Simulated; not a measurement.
# Fe2As2Mn2, RPBE: a self-consistent calculation at fixed positions

Program: an electronic-structure code (development build), plane waves with its own PAW datasets. The cell matches entry 1526827 of the Crystallography Open Database, at 1.023 times its volume per atom.

## Input

Lengths are in Å, energies in eV and positions fractional. Keys for the starting density, mixing and convergence are left out.

```yaml
crystal:
  lattice:
    - [3.77184819, 0.0, 0.0]
    - [0.0, 3.77184819, 0.0]
    - [0.0, 0.0, 6.04106397]
  atoms:
    - { symbol: Fe, position: [0.0, 0.0, 0.0] }
    - { symbol: Fe, position: [0.5, 0.5, 0.0] }
    - { symbol: As, position: [0.0, 0.5, 0.746] }
    - { symbol: As, position: [0.5, 0.0, 0.254] }
    - { symbol: Mn, position: [0.0, 0.5, 0.3293] }
    - { symbol: Mn, position: [0.5, 0.0, 0.6707] }
kpoints:
  mp_grid: { grid: [5, 5, 3], shift: [0.0, 0.0, 0.5] }
magnetization:
  spin_polarized: false
scf:
  occupations: { method: methfessel_paxton, width: 0.0784 }
  lower_state_search: "off"
hamiltonian:
  pseudopotentials: { kind: paw }
  xc: rpbe
basis:
  ecutwfc: 420
```

## Result

- Free energy: -26500.2545 eV per cell, -4416.7091 eV per atom (its zero depends on the PAW datasets)
- Energy extrapolated to zero smearing: -26500.2547 eV per cell
- Valence electrons: 92
- k-points at the start of the run: 12
- Spin: not polarised

Electrons near each atom are the smooth valence density's integral over a sphere (radii in Å: Fe 1.40, As 1.40, Mn 1.40). The spheres may overlap, only waves up to 11 Å⁻¹ are summed, and the values aren't ionic charges.

| Atom | Electrons |
|---|---|
| Fe 1 | 16.04 |
| Fe 2 | 16.04 |
| As 3 | 14.39 |
| As 4 | 14.39 |
| Mn 5 | 14.33 |
| Mn 6 | 14.33 |

Long-wave Fourier components of the smooth valence density, as its integral over the cell times exp(-iG·r), in electrons:

| h k l | d, Å | Re | Im |
|---|---|---|---|
| 0 0 1 | 6.041 | 15.6 | 0.00 |
| 0 1 1 | 3.199 | 0.00 | -1.88 |
| 0 1 -1 | 3.199 | 0.00 | 1.88 |
| 1 0 1 | 3.199 | 0.00 | 1.88 |
| 1 0 -1 | 3.199 | 0.00 | -1.88 |
| 0 0 2 | 3.021 | -8.40 | 0.00 |
| 1 1 0 | 2.667 | -16.4 | 0.00 |
| 1 -1 0 | 2.667 | -16.4 | 0.00 |
| 1 1 1 | 2.440 | 28.9 | 0.00 |
| 1 1 -1 | 2.440 | 28.9 | 0.00 |
| 1 -1 1 | 2.440 | 28.9 | 0.00 |
| 1 -1 -1 | 2.440 | 28.9 | 0.00 |
| 0 1 2 | 2.358 | 0.00 | -13.7 |
| 0 1 -2 | 2.358 | 0.00 | 13.7 |

This state isn't known to be the ground state.
